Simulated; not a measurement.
# Cs4F8O2Te2, a composed functional: a self-consistent calculation at fixed positions

Program: an electronic-structure code (development build), plane waves with its own PAW datasets. The cell is a known structure type with other elements put in, at an estimated volume. It was generated, and needn't be a real material.

## Input

Lengths are in Å, energies in eV and positions fractional. Keys for the starting density, mixing and convergence are left out.

```yaml
crystal:
  lattice:
    - [6.560791, 0.0, 0.0]
    - [3.280395, -7.283601, 0.0]
    - [0.0, 0.0, -6.786558]
  atoms:
    - { symbol: Cs, position: [0.577, 0.846, 0.75] }
    - { symbol: Cs, position: [0.423, 0.154, 0.25] }
    - { symbol: F, position: [0.6585, 0.2156, 0.5424] }
    - { symbol: F, position: [0.3415, 0.7844, 0.0424] }
    - { symbol: F, position: [0.8741, 0.7844, 0.4576] }
    - { symbol: F, position: [0.1259, 0.2156, 0.9576] }
    - { symbol: F, position: [0.3415, 0.7844, 0.4576] }
    - { symbol: F, position: [0.6585, 0.2156, 0.9576] }
    - { symbol: F, position: [0.1259, 0.2156, 0.5424] }
    - { symbol: F, position: [0.8741, 0.7844, 0.0424] }
    - { symbol: O, position: [0.7719, 0.4562, 0.75] }
    - { symbol: O, position: [0.2281, 0.5438, 0.25] }
    - { symbol: Cs, position: [0.2521, 0.4958, 0.75] }
    - { symbol: Cs, position: [0.7479, 0.5042, 0.25] }
    - { symbol: Te, position: [0.89687, 0.20626, 0.75] }
    - { symbol: Te, position: [0.10313, 0.79374, 0.25] }
kpoints:
  mp_grid: { grid: [3, 3, 3], shift: [0.0, 0.5, 0.5] }
magnetization:
  spin_polarized: false
scf:
  occupations: { method: fermi_dirac }
  lower_state_search: "off"
hamiltonian:
  pseudopotentials: { kind: paw }
  xc: { exchange: r2scan, correlation: pbesol }
basis:
  ecutwfc: 500
```

## Result

- Free energy: -44433.2466 eV per cell, -2777.0779 eV per atom (its zero depends on the PAW datasets)
- Energy extrapolated to zero smearing: -44433.2466 eV per cell
- Valence electrons: 136
- k-points at the start of the run: 8
- Spin: not polarised

Electrons near each atom are the smooth valence density's integral over a sphere (radii in Å: Cs 1.40, F 0.96, O 0.95, Te 1.40). The spheres may overlap, only waves up to 11 Å⁻¹ are summed, and the values aren't ionic charges.

| Atom | Electrons |
|---|---|
| Cs 1 | 6.75 |
| Cs 2 | 6.75 |
| F 3 | 6.76 |
| F 4 | 6.76 |
| F 5 | 6.76 |
| F 6 | 6.76 |
| F 7 | 6.76 |
| F 8 | 6.76 |
| F 9 | 6.76 |
| F 10 | 6.76 |
| O 11 | 5.76 |
| O 12 | 5.76 |
| Cs 13 | 6.71 |
| Cs 14 | 6.71 |
| Te 15 | 14.42 |
| Te 16 | 14.42 |

Long-wave Fourier components of the smooth valence density, as its integral over the cell times exp(-iG·r), in electrons:

| h k l | d, Å | Re | Im |
|---|---|---|---|
| 0 1 0 | 7.284 | 1.79 | 0.00 |
| 1 0 0 | 5.982 | 15.2 | 0.00 |
| 1 1 0 | 5.982 | 15.2 | 0.00 |
| 0 1 1 | 4.965 | 31.0 | 0.00 |
| 0 1 -1 | 4.965 | -31.0 | 0.00 |
| 1 0 1 | 4.488 | -20.3 | 0.00 |
| 1 0 -1 | 4.488 | 20.3 | 0.00 |
| 1 1 1 | 4.488 | 20.3 | 0.00 |
| 1 1 -1 | 4.488 | -20.3 | 0.00 |
| 1 2 0 | 3.903 | -15.0 | 0.00 |
| 1 -1 0 | 3.903 | -15.0 | 0.00 |
| 0 2 0 | 3.642 | -47.1 | 0.00 |
| 0 0 2 | 3.393 | -4.59 | 0.00 |
| 1 -1 1 | 3.383 | -25.7 | 0.00 |

This state isn't known to be the ground state.
